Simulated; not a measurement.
# H4Sr2, a composed functional: a self-consistent calculation at fixed positions

Program: an electronic-structure code (development build), plane waves with its own PAW datasets. The cell is a known structure type with other elements put in, at an estimated volume. It was generated, and needn't be a real material.

## Input

Lengths are in Å, energies in eV and positions fractional. Keys for the starting density, mixing and convergence are left out.

```yaml
crystal:
  lattice:
    - [0.0, 3.61291, 3.61291]
    - [3.61291, 0.0, 3.61291]
    - [3.61291, 3.61291, 0.0]
  atoms:
    - { symbol: H, position: [0.625, 0.625, 0.625] }
    - { symbol: H, position: [0.125, 0.625, 0.625] }
    - { symbol: H, position: [0.625, 0.625, 0.125] }
    - { symbol: H, position: [0.625, 0.125, 0.625] }
    - { symbol: Sr, position: [0.0, 0.0, 0.0] }
    - { symbol: Sr, position: [0.25, 0.25, 0.25] }
kpoints:
  mp_grid: { grid: [4, 4, 4], shift: [0.0, 0.0, 0.0] }
magnetization:
  spin_polarized: false
scf:
  occupations: { method: fermi_dirac, width: 0.0148 }
  lower_state_search: "off"
hamiltonian:
  pseudopotentials: { kind: paw }
  xc: { exchange: rpbe, correlation: vwn5 }
basis:
  ecutwfc: 420
```

## Result

- Free energy: -7252.5940 eV per cell, -1208.7657 eV per atom (its zero depends on the PAW datasets)
- Energy extrapolated to zero smearing: -7252.5940 eV per cell
- Valence electrons: 24
- k-points at the start of the run: 8
- Spin: not polarised

Electrons near each atom are the smooth valence density's integral over a sphere (radii in Å: H 0.66, Sr 1.40). The spheres may overlap, only waves up to 11 Å⁻¹ are summed, and the values aren't ionic charges.

| Atom | Electrons |
|---|---|
| H 1 | 0.60 |
| H 2 | 0.60 |
| H 3 | 0.60 |
| H 4 | 0.60 |
| Sr 5 | 8.03 |
| Sr 6 | 8.03 |

Long-wave Fourier components of the smooth valence density, as the integral over the cell of the density times exp(-iG·r), in electrons:

| h k l | d, Å | Re | Im |
|---|---|---|---|
| 0 1 0 | 4.172 | 4.80 | -4.80 |
| 1 0 0 | 4.172 | 4.80 | -4.80 |
| 0 0 1 | 4.172 | 4.80 | -4.80 |
| 1 1 1 | 4.172 | 4.80 | 4.80 |
| 1 -1 0 | 2.555 | 7.46 | 0.00 |
| 0 1 -1 | 2.555 | 7.46 | 0.00 |
| 1 0 -1 | 2.555 | 7.46 | 0.00 |
| 1 2 1 | 2.555 | 7.46 | 0.00 |
| 2 1 1 | 2.555 | 7.46 | 0.00 |
| 1 1 2 | 2.555 | 7.46 | 0.00 |
| 0 2 1 | 2.179 | 3.63 | 3.63 |
| 1 -1 1 | 2.179 | 3.63 | -3.63 |
| 1 -1 -1 | 2.179 | 3.63 | 3.63 |
| 2 0 1 | 2.179 | 3.63 | 3.63 |

This state isn't known to be the ground state.
